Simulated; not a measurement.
# SnRb2I6, revPBE: a self-consistent calculation at fixed positions

Program: an electronic-structure code (development build), plane waves with its own PAW datasets. The cell is strained, with displaced atoms. It was generated, and needn't be a real material.

## Input

Lengths are in Å, energies in eV and positions fractional. Keys for the starting density, mixing and convergence are left out.

```yaml
crystal:
  lattice:
    - [-0.009265, 5.75325, 5.62171]
    - [6.319193, -0.202508, 5.814953]
    - [5.997884, 5.625185, 0.118801]
  atoms:
    - { symbol: Sn, position: [0.966056, 0.98838, 0.998635] }
    - { symbol: Rb, position: [0.24829, 0.266681, 0.212913] }
    - { symbol: Rb, position: [0.760989, 0.765437, 0.724085] }
    - { symbol: I, position: [0.756071, 0.230574, 0.268729] }
    - { symbol: I, position: [0.282559, 0.730785, 0.243263] }
    - { symbol: I, position: [0.271781, 0.718697, 0.774073] }
    - { symbol: I, position: [0.792987, 0.228871, 0.754783] }
    - { symbol: I, position: [0.245558, 0.274473, 0.730109] }
    - { symbol: I, position: [0.787486, 0.764872, 0.189819] }
kpoints:
  mp_grid: { grid: [3, 3, 3], shift: [0.0, 0.0, 0.5] }
magnetization:
  spin_polarized: false
scf:
  occupations: { method: fermi_dirac, width: 0.0625 }
  lower_state_search: "off"
hamiltonian:
  pseudopotentials: { kind: paw }
  xc: revpbe
basis:
  ecutwfc: 420
```

## Result

- Free energy: -57695.8924 eV per cell, -6410.6547 eV per atom (its zero depends on the PAW datasets)
- Energy extrapolated to zero smearing: -57695.8895 eV per cell
- Valence electrons: 134
- k-points at the start of the run: 14
- Spin: not polarised

Electrons near each atom are the smooth valence density's integral over a sphere (radii in Å: Sn 1.40, Rb 1.40, I 1.40). The spheres may overlap, only waves up to 11 Å⁻¹ are summed, and the values aren't ionic charges.

| Atom | Electrons |
|---|---|
| Sn 1 | 12.48 |
| Rb 2 | 7.43 |
| Rb 3 | 7.43 |
| I 4 | 15.08 |
| I 5 | 15.07 |
| I 6 | 15.11 |
| I 7 | 15.24 |
| I 8 | 15.06 |
| I 9 | 15.34 |

Long-wave Fourier components of the smooth valence density, as the integral over the cell of the density times exp(-iG·r), in electrons:

| h k l | d, Å | Re | Im |
|---|---|---|---|
| 0 1 0 | 7.033 | 10.3 | 0.84 |
| 1 0 0 | 6.733 | 15.9 | 1.69 |
| 1 1 1 | 6.728 | 12.6 | 2.87 |
| 0 0 1 | 6.556 | 17.8 | 1.13 |
| 0 1 1 | 6.149 | 26.3 | 6.47 |
| 1 0 1 | 5.784 | 26.6 | 4.75 |
| 1 1 0 | 5.653 | 27.1 | 10.4 |
| 1 -1 0 | 4.333 | -2.06 | 18.5 |
| 1 2 1 | 4.275 | -4.65 | 3.94 |
| 1 1 2 | 4.102 | -5.50 | 20.1 |
| 0 1 -1 | 4.065 | -3.61 | 10.7 |
| 1 0 -1 | 4.057 | -2.89 | 0.73 |
| 2 1 1 | 4.021 | -3.88 | 11.8 |
| 0 2 1 | 3.778 | 5.56 | 1.55 |

This state isn't known to be the ground state.
